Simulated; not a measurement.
# In4PdO7, r2SCAN: a self-consistent calculation at fixed positions

Program: an electronic-structure code (development build), plane waves with its own PAW datasets. The cell is a slab in vacuum. It was generated, and needn't be a real material.

## Input

Lengths are in Å, energies in eV and positions fractional. Keys for the starting density, mixing and convergence are left out.

```yaml
crystal:
  lattice:
    - [3.956146, 0.0, 0.0]
    - [0.024189, -9.592301, 0.0]
    - [0.0, 0.0, 15.597033]
  atoms:
    - { symbol: In, position: [0.247385, 0.505388, 0.202006] }
    - { symbol: In, position: [0.241551, 0.995171, 0.093416] }
    - { symbol: In, position: [0.736446, 0.173159, 0.262428] }
    - { symbol: In, position: [0.743342, 0.336504, 0.031529] }
    - { symbol: Pd, position: [0.746492, 0.751306, 0.148968] }
    - { symbol: O, position: [0.245399, 0.749994, 0.146996] }
    - { symbol: O, position: [0.745749, 0.385566, 0.18053] }
    - { symbol: O, position: [0.749421, 0.117422, 0.111396] }
    - { symbol: O, position: [0.742928, 0.665221, 0.264631] }
    - { symbol: O, position: [0.748407, 0.837611, 0.027796] }
    - { symbol: O, position: [0.249306, 0.45506, 0.059773] }
    - { symbol: O, position: [0.237711, 0.050767, 0.235603] }
kpoints:
  mp_grid: { grid: [5, 2, 1], shift: [0.0, 0.0, 0.0] }
magnetization:
  spin_polarized: false
scf:
  occupations: { method: fermi_dirac }
  lower_state_search: "off"
hamiltonian:
  pseudopotentials: { kind: paw }
  xc: r2scan
basis:
  ecutwfc: 500
```

## Result

- Free energy: -33401.0223 eV per cell, -2783.4185 eV per atom (its zero depends on the PAW datasets)
- Energy extrapolated to zero smearing: -33400.8665 eV per cell
- Valence electrons: 112
- k-points at the start of the run: 6
- Spin: not polarised

Electrons near each atom are the smooth valence density's integral over a sphere (radii in Å: In 1.40, Pd 1.40, O 0.95). The spheres may overlap, only waves up to 11 Å⁻¹ are summed, and the values aren't ionic charges.

| Atom | Electrons |
|---|---|
| In 1 | 11.11 |
| In 2 | 11.10 |
| In 3 | 11.14 |
| In 4 | 11.15 |
| Pd 5 | 17.53 |
| O 6 | 5.62 |
| O 7 | 5.54 |
| O 8 | 5.53 |
| O 9 | 5.43 |
| O 10 | 5.40 |
| O 11 | 5.50 |
| O 12 | 5.49 |

Long-wave Fourier components of the smooth valence density, as its integral over the cell times exp(-iG·r), in electrons:

| h k l | d, Å | Re | Im |
|---|---|---|---|
| 0 0 1 | 15.597 | 58.2 | -77.4 |
| 0 1 0 | 9.592 | -0.52 | 1.89 |
| 0 1 1 | 8.171 | 3.80 | 3.46 |
| 0 1 -1 | 8.171 | -3.88 | 2.52 |
| 0 0 2 | 7.798 | -16.8 | -57.6 |
| 0 1 2 | 6.051 | 13.9 | -3.91 |
| 0 1 -2 | 6.051 | -8.76 | -2.65 |
| 0 0 3 | 5.199 | -19.4 | -6.88 |
| 0 2 0 | 4.796 | -5.53 | 0.53 |
| 0 2 1 | 4.584 | -12.8 | 19.1 |
| 0 2 -1 | 4.584 | 9.36 | 11.5 |
| 0 1 3 | 4.571 | 8.87 | -24.6 |
| 0 1 -3 | 4.571 | -3.75 | -10.2 |
| 0 2 2 | 4.085 | 9.05 | 26.3 |

This state isn't known to be the ground state.
